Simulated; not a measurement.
# Pb3Au, a composed functional: a self-consistent calculation at fixed positions

Program: an electronic-structure code (development build), plane waves with its own PAW datasets. The cell is a known structure type with other elements put in, then strained and with its atoms displaced. It was generated, and needn't be a real material.

## Input

Lengths are in Å, energies in eV and positions fractional. Keys for the starting density, mixing and convergence are left out.

```yaml
crystal:
  lattice:
    - [4.994085, 0.063318, 0.100964]
    - [0.063318, 4.903537, -0.050149]
    - [0.100964, -0.050149, 4.823479]
  atoms:
    - { symbol: Pb, position: [0.986699, 0.47636, 0.513293] }
    - { symbol: Pb, position: [0.515377, 0.96419, 0.541811] }
    - { symbol: Pb, position: [0.49606, 0.52043, 0.994974] }
    - { symbol: Au, position: [0.041134, 0.957896, 0.039209] }
kpoints:
  mp_grid: { grid: [2, 2, 2], shift: [0, 0, 0] }
magnetization:
  spin_polarized: false
scf:
  occupations: { method: fermi_dirac }
hamiltonian:
  pseudopotentials: { kind: paw }
  xc: { exchange: pbesol, correlation: pbesol, exx: { coeff: 0.279 } }
basis:
  ecutwfc: 420
```

## Result

The hybrid ran on the mesh above. Its free energy and density were then corrected to a 4×4×4 mesh, by adding the change that a PBEsol run showed between the two meshes.

- Free energy: -48457.7660 eV per cell, -12114.4415 eV per atom (its zero depends on the PAW datasets)
- Valence electrons: 61
- k-points at the start of the run: 8
- Spin: not polarised

Electrons near each atom are the smooth valence density's integral over a sphere (radii in Å: Pb 1.40, Au 1.40). The spheres may overlap, only waves up to 11 Å⁻¹ are summed, and the values aren't ionic charges.

| Atom | Electrons |
|---|---|
| Pb 1 | 11.88 |
| Pb 2 | 11.93 |
| Pb 3 | 11.94 |
| Au 4 | 17.70 |

Long-wave Fourier components of the smooth valence density, as its integral over the cell times exp(-iG·r), in electrons:

| h k l | d, Å | Re | Im |
|---|---|---|---|
| 1 0 0 | 4.990 | 4.44 | -2.36 |
| 0 1 0 | 4.902 | 4.44 | 6.28 |
| 0 0 1 | 4.820 | 4.93 | 0.17 |
| 1 1 0 | 3.543 | 5.04 | -3.92 |
| 1 0 1 | 3.541 | 2.52 | -10.0 |
| 0 1 -1 | 3.474 | 3.92 | 5.81 |
| 1 -1 0 | 3.452 | 3.28 | -2.06 |
| 0 1 1 | 3.400 | 4.61 | 1.90 |
| 1 0 -1 | 3.397 | 4.64 | -0.11 |
| 1 1 1 | 2.874 | 32.2 | -3.12 |
| 1 -1 1 | 2.866 | 28.0 | -11.5 |
| 1 1 -1 | 2.836 | 30.9 | 6.70 |
| 1 -1 -1 | 2.750 | 30.6 | -2.45 |
| 2 0 0 | 2.495 | 26.1 | -4.67 |

This state isn't known to be the ground state.
